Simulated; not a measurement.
# Na2Cl8S2, r2SCAN: a self-consistent calculation at fixed positions

Program: an electronic-structure code (development build), plane waves with its own PAW datasets. The cell is disordered. It was generated, and needn't be a real material.

## Input

Lengths are in Å, energies in eV and positions fractional. Keys for the starting density, mixing and convergence are left out.

```yaml
crystal:
  lattice:
    - [5.554494, -0.29856, -0.148489]
    - [0.046386, 8.025872, -0.65429]
    - [-0.187041, -0.954347, 8.509686]
  atoms:
    - { symbol: Na, position: [0.156613, 0.554414, 0.658652] }
    - { symbol: Na, position: [0.689932, 0.827588, 0.91272] }
    - { symbol: Cl, position: [0.213651, 0.996674, 0.118854] }
    - { symbol: Cl, position: [0.660716, 0.044628, 0.331572] }
    - { symbol: Cl, position: [0.353625, 0.969313, 0.618092] }
    - { symbol: Cl, position: [0.517688, 0.696978, 0.365892] }
    - { symbol: S, position: [0.473011, 0.408381, 0.962779] }
    - { symbol: S, position: [0.352854, 0.334282, 0.307363] }
    - { symbol: Cl, position: [0.643997, 0.291808, 0.636166] }
    - { symbol: Cl, position: [0.037956, 0.173464, 0.844477] }
    - { symbol: Cl, position: [0.108168, 0.634662, 0.121534] }
    - { symbol: Cl, position: [0.845398, 0.335964, 0.197426] }
kpoints:
  mp_grid: { grid: [3, 3, 2], shift: [0.5, 0.5, 0.0] }
magnetization:
  spin_polarized: false
scf:
  occupations: { method: fermi_dirac, width: 0.0296 }
  lower_state_search: "off"
hamiltonian:
  pseudopotentials: { kind: paw }
  xc: r2scan
basis:
  ecutwfc: 500
```

## Result

- Free energy: -13454.4510 eV per cell, -1121.2043 eV per atom (its zero depends on the PAW datasets)
- Energy extrapolated to zero smearing: -13454.4281 eV per cell
- Valence electrons: 86
- k-points at the start of the run: 10
- Spin: not polarised

Electrons near each atom are the smooth valence density's integral over a sphere (radii in Å: Na 1.40, Cl 1.28, S 1.32). The spheres may overlap, only waves up to 11 Å⁻¹ are summed, and the values aren't ionic charges.

| Atom | Electrons |
|---|---|
| Na 1 | 8.03 |
| Na 2 | 8.03 |
| Cl 3 | 5.98 |
| Cl 4 | 5.93 |
| Cl 5 | 5.97 |
| Cl 6 | 5.95 |
| S 7 | 4.68 |
| S 8 | 4.65 |
| Cl 9 | 5.97 |
| Cl 10 | 5.95 |
| Cl 11 | 5.98 |
| Cl 12 | 5.90 |

Long-wave Fourier components of the smooth valence density, as its integral over the cell times exp(-iG·r), in electrons:

| h k l | d, Å | Re | Im |
|---|---|---|---|
| 0 0 1 | 8.395 | 4.52 | -3.25 |
| 0 1 0 | 7.891 | -0.38 | -4.23 |
| 0 1 -1 | 6.404 | 1.23 | 1.96 |
| 1 0 0 | 5.551 | -7.02 | -4.15 |
| 0 1 1 | 5.262 | 1.60 | 2.12 |
| 1 0 -1 | 4.745 | 7.22 | -0.68 |
| 1 -1 0 | 4.662 | -7.80 | 6.81 |
| 1 0 1 | 4.523 | 11.1 | 5.03 |
| 1 1 0 | 4.428 | -1.12 | 2.15 |
| 1 -1 1 | 4.204 | 9.67 | 1.21 |
| 0 0 2 | 4.197 | -7.28 | -4.98 |
| 1 1 -1 | 4.185 | 0.22 | -0.46 |
| 0 1 -2 | 4.046 | 5.10 | 0.99 |
| 1 -1 -1 | 3.958 | 13.5 | -1.83 |

This state isn't known to be the ground state.
